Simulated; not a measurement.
# Pt2Tl4, r2SCAN: a self-consistent calculation at fixed positions

Program: an electronic-structure code (development build), plane waves with its own PAW datasets. The cell is a known structure type with other elements put in, then strained and with its atoms displaced. It was generated, and needn't be a real material.

## Input

Lengths are in Å, energies in eV and positions fractional. Keys for the starting density, mixing and convergence are left out.

```yaml
crystal:
  lattice:
    - [7.056427, 0.001365, -0.014678]
    - [0.001273, 6.557269, 0.010658]
    - [-0.006902, 0.005374, 3.271858]
  atoms:
    - { symbol: Pt, position: [0.982283, 0.98284, 0.011186] }
    - { symbol: Pt, position: [0.483443, 0.514033, 0.486877] }
    - { symbol: Tl, position: [0.587387, 0.209942, 0.019588] }
    - { symbol: Tl, position: [0.371463, 0.843637, 0.012174] }
    - { symbol: Tl, position: [0.1273, 0.324644, 0.483074] }
    - { symbol: Tl, position: [0.882753, 0.653383, 0.516667] }
kpoints:
  mp_grid: { grid: [3, 3, 6], shift: [0.5, 0.0, 0.0] }
magnetization:
  spin_polarized: false
scf:
  occupations: { method: fermi_dirac, width: 0.0335 }
  lower_state_search: "off"
hamiltonian:
  pseudopotentials: { kind: paw }
  xc: r2scan
basis:
  ecutwfc: 500
```

## Result

- Free energy: -70907.4259 eV per cell, -11817.9043 eV per atom (its zero depends on the PAW datasets)
- Energy extrapolated to zero smearing: -70907.4195 eV per cell
- Valence electrons: 88
- k-points at the start of the run: 28
- Spin: not polarised

Electrons near each atom are the smooth valence density's integral over a sphere (radii in Å: Pt 1.40, Tl 1.40). The spheres may overlap, only waves up to 11 Å⁻¹ are summed, and the values aren't ionic charges.

| Atom | Electrons |
|---|---|
| Pt 1 | 16.85 |
| Pt 2 | 17.01 |
| Tl 3 | 11.38 |
| Tl 4 | 11.34 |
| Tl 5 | 11.34 |
| Tl 6 | 11.35 |

Long-wave Fourier components of the smooth valence density, as its integral over the cell times exp(-iG·r), in electrons:

| h k l | d, Å | Re | Im |
|---|---|---|---|
| 1 0 0 | 7.056 | -1.23 | -2.67 |
| 0 1 0 | 6.557 | -2.44 | 0.86 |
| 1 1 0 | 4.804 | 15.1 | 2.53 |
| 1 -1 0 | 4.803 | 16.8 | -2.73 |
| 2 0 0 | 3.528 | 28.2 | 6.13 |
| 0 2 0 | 3.279 | 6.62 | 2.84 |
| 0 0 1 | 3.272 | -0.02 | -3.32 |
| 2 1 0 | 3.107 | -24.6 | 1.13 |
| 2 -1 0 | 3.107 | 25.1 | 2.17 |
| 1 2 0 | 2.974 | 16.4 | 1.85 |
| 1 0 -1 | 2.973 | 2.07 | -0.02 |
| 1 -2 0 | 2.973 | -11.9 | -1.61 |
| 1 0 1 | 2.963 | 0.17 | 2.46 |
| 0 1 1 | 2.932 | 32.1 | -0.60 |

This state isn't known to be the ground state.
